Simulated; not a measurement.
# SnPrAu, PBE: a self-consistent calculation at fixed positions

Program: an electronic-structure code (development build), plane waves with its own PAW datasets. The cell is a known structure type with other elements put in, then strained and with its atoms displaced. It was generated, and needn't be a real material.

## Input

Lengths are in Å, energies in eV and positions fractional. Keys for the starting density, mixing and convergence are left out.

```yaml
crystal:
  lattice:
    - [-0.035225, 3.327029, 3.301212]
    - [3.305107, -0.032656, 3.298642]
    - [3.312025, 3.331378, -0.039574]
  atoms:
    - { symbol: Sn, position: [0.051465, 0.016076, 0.844849] }
    - { symbol: Pr, position: [0.552055, 0.517042, 0.418727] }
    - { symbol: Au, position: [0.244002, 0.251179, 0.294709] }
kpoints:
  mp_grid: { grid: [5, 5, 5], shift: [0.5, 0.5, 0.0] }
magnetization:
  spin_polarized: false
scf:
  occupations: { method: fermi_dirac }
  lower_state_search: "off"
hamiltonian:
  pseudopotentials: { kind: paw }
  xc: pbe
basis:
  ecutwfc: 420
```

## Result

- Free energy: -26106.3415 eV per cell, -8702.1138 eV per atom (its zero depends on the PAW datasets)
- Energy extrapolated to zero smearing: -26106.1183 eV per cell
- Valence electrons: 46
- k-points at the start of the run: 63
- Spin: not polarised

Electrons near each atom are the smooth valence density's integral over a sphere (radii in Å: Sn 1.40, Pr 1.40, Au 1.40). The spheres may overlap, only waves up to 11 Å⁻¹ are summed, and the values aren't ionic charges.

| Atom | Electrons |
|---|---|
| Sn 1 | 12.84 |
| Pr 2 | 10.61 |
| Au 3 | 18.45 |

Long-wave Fourier components of the smooth valence density, as the integral over the cell of the density times exp(-iG·r), in electrons:

| h k l | d, Å | Re | Im |
|---|---|---|---|
| 0 0 1 | 3.865 | -4.97 | -9.01 |
| 1 0 0 | 3.858 | 2.76 | -14.7 |
| 0 1 0 | 3.854 | 2.22 | -14.2 |
| 1 1 1 | 3.804 | 4.35 | 18.0 |
| 1 0 1 | 3.345 | 1.03 | 9.67 |
| 0 1 1 | 3.326 | -0.59 | 12.9 |
| 1 1 0 | 3.319 | 1.17 | -6.72 |
| 0 1 -1 | 2.369 | 14.8 | -5.29 |
| 1 -1 0 | 2.369 | 18.9 | -1.81 |
| 1 0 -1 | 2.365 | 12.7 | -6.00 |
| 1 1 2 | 2.349 | 11.0 | 3.75 |
| 2 1 1 | 2.343 | 18.3 | -1.35 |
| 1 2 1 | 2.335 | 17.8 | 0.37 |
| 1 -1 1 | 2.023 | -0.33 | -4.01 |

This state isn't known to be the ground state. Spin polarisation was switched off, and a magnetic state may lie much lower.
